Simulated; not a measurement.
# ZrB2, r2SCAN: a self-consistent calculation at fixed positions

Program: an electronic-structure code (development build), plane waves with its own PAW datasets. The cell is strained, with displaced atoms. It was generated, and needn't be a real material.

## Input

Lengths are in Å, energies in eV and positions fractional. Keys for the starting density, mixing and convergence are left out.

```yaml
crystal:
  lattice:
    - [1.549775, 2.691505, 0.043604]
    - [-1.575256, 2.706216, 0.026067]
    - [0.019545, 0.044831, 3.424098]
  atoms:
    - { symbol: Zr, position: [0.069413, 0.995025, 0.988423] }
    - { symbol: B, position: [0.312663, 0.401684, 0.472656] }
    - { symbol: B, position: [0.669811, 0.730306, 0.540683] }
kpoints:
  mp_grid: { grid: [7, 7, 5], shift: [0.5, 0.0, 0.0] }
magnetization:
  spin_polarized: false
scf:
  occupations: { method: fermi_dirac }
  lower_state_search: "off"
hamiltonian:
  pseudopotentials: { kind: paw }
  xc: r2scan
basis:
  ecutwfc: 500
```

## Result

- Free energy: -4510.4938 eV per cell, -1503.4979 eV per atom (its zero depends on the PAW datasets)
- Energy extrapolated to zero smearing: -4510.4907 eV per cell
- Valence electrons: 18
- k-points at the start of the run: 123
- Spin: not polarised

Electrons near each atom are the smooth valence density's integral over a sphere (radii in Å: Zr 1.40, B 1.15). The spheres may overlap, only waves up to 11 Å⁻¹ are summed, and the values aren't ionic charges.

| Atom | Electrons |
|---|---|
| Zr 1 | 10.59 |
| B 2 | 3.37 |
| B 3 | 3.41 |

Long-wave Fourier components of the smooth valence density, as its integral over the cell times exp(-iG·r), in electrons:

| h k l | d, Å | Re | Im |
|---|---|---|---|
| 0 0 1 | 3.423 | 3.60 | 0.66 |
| 0 1 0 | 2.716 | 4.07 | 0.70 |
| 1 1 0 | 2.698 | 3.50 | -1.57 |
| 1 0 0 | 2.693 | 3.63 | -2.27 |
| 1 1 1 | 2.146 | 4.38 | -1.59 |
| 1 0 1 | 2.140 | 3.64 | -1.26 |
| 0 1 1 | 2.131 | 3.88 | 0.16 |
| 0 1 -1 | 2.124 | 4.42 | -0.52 |
| 1 0 -1 | 2.093 | 3.78 | -1.55 |
| 1 1 -1 | 2.093 | 3.45 | -1.69 |
| 0 0 2 | 1.712 | 2.49 | 0.25 |
| 1 2 0 | 1.565 | 1.65 | -0.75 |
| 1 -1 0 | 1.562 | 1.58 | -0.63 |
| 2 1 0 | 1.552 | 1.21 | -1.21 |

This state isn't known to be the ground state.
